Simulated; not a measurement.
# Mn12Th, a composed functional: a self-consistent calculation at fixed positions

Program: an electronic-structure code (development build), plane waves with its own PAW datasets. The cell is strained, with displaced atoms. It was generated, and needn't be a real material.

## Input

Lengths are in Å, energies in eV and positions fractional. Keys for the starting density, mixing and convergence are left out.

```yaml
crystal:
  lattice:
    - [0.092178, -0.010465, 5.050046]
    - [4.341309, -4.271069, 2.615639]
    - [4.470501, 4.492439, -2.452885]
  atoms:
    - { symbol: Mn, position: [0.481013, 0.771598, 0.77806] }
    - { symbol: Mn, position: [0.265545, 0.231472, 0.780608] }
    - { symbol: Mn, position: [0.474268, 0.230525, 0.221977] }
    - { symbol: Mn, position: [0.728579, 0.776409, 0.232281] }
    - { symbol: Th, position: [0.98065, 0.00243, 0.003154] }
    - { symbol: Mn, position: [0.478647, 0.997198, 0.488929] }
    - { symbol: Mn, position: [0.455343, 0.52924, 0.994513] }
    - { symbol: Mn, position: [0.003106, 0.995843, 0.515191] }
    - { symbol: Mn, position: [0.017101, 0.481378, 0.006099] }
    - { symbol: Mn, position: [0.00181, 0.358925, 0.362754] }
    - { symbol: Mn, position: [0.370684, 0.658564, 0.35985] }
    - { symbol: Mn, position: [0.974927, 0.643716, 0.614479] }
    - { symbol: Mn, position: [0.643305, 0.366602, 0.640203] }
kpoints:
  mp_grid: { grid: [4, 3, 3], shift: [0.5, 0.5, 0.0] }
magnetization:
  spin_polarized: false
scf:
  occupations: { method: gaussian, width: 0.1147 }
  lower_state_search: "off"
hamiltonian:
  pseudopotentials: { kind: paw }
  xc:
    exchange: { pbe: { weight: 1.0, kappa: 0.457, mu: 0.2715 } }
    correlation: pbesol
basis:
  ecutwfc: 420
```

## Result

- Free energy: -60252.5446 eV per cell, -4634.8111 eV per atom (its zero depends on the PAW datasets)
- Energy extrapolated to zero smearing: -60252.4582 eV per cell
- Valence electrons: 192
- k-points at the start of the run: 18
- Spin: not polarised

Electrons near each atom are the smooth valence density's integral over a sphere (radii in Å: Mn 1.40, Th 1.40). The spheres may overlap, only waves up to 11 Å⁻¹ are summed, and the values aren't ionic charges.

| Atom | Electrons |
|---|---|
| Mn 1 | 14.61 |
| Mn 2 | 14.60 |
| Mn 3 | 14.61 |
| Mn 4 | 14.62 |
| Th 5 | 8.54 |
| Mn 6 | 14.77 |
| Mn 7 | 14.72 |
| Mn 8 | 14.73 |
| Mn 9 | 14.78 |
| Mn 10 | 14.50 |
| Mn 11 | 14.54 |
| Mn 12 | 14.53 |
| Mn 13 | 14.40 |

Long-wave Fourier components of the smooth valence density, as its integral over the cell times exp(-iG·r), in electrons:

| h k l | d, Å | Re | Im |
|---|---|---|---|
| 0 0 1 | 6.365 | -18.5 | -1.43 |
| 0 1 0 | 6.052 | -16.9 | 2.69 |
| 1 1 0 | 4.450 | -14.3 | -4.53 |
| 0 1 1 | 4.399 | -19.8 | -3.22 |
| 1 1 -1 | 4.382 | -12.0 | -1.06 |
| 0 1 -1 | 4.372 | -22.4 | -2.15 |
| 1 0 0 | 4.361 | -11.9 | -6.92 |
| 1 0 -1 | 4.310 | -12.7 | -6.21 |
| 1 1 1 | 3.189 | 6.29 | 10.1 |
| 0 0 2 | 3.183 | 2.00 | 0.85 |
| 1 0 1 | 3.151 | 1.23 | -4.31 |
| 1 1 -2 | 3.116 | -0.75 | 4.75 |
| 1 2 0 | 3.115 | 6.49 | 6.18 |
| 1 0 -2 | 3.094 | 4.91 | 3.11 |

This state isn't known to be the ground state.
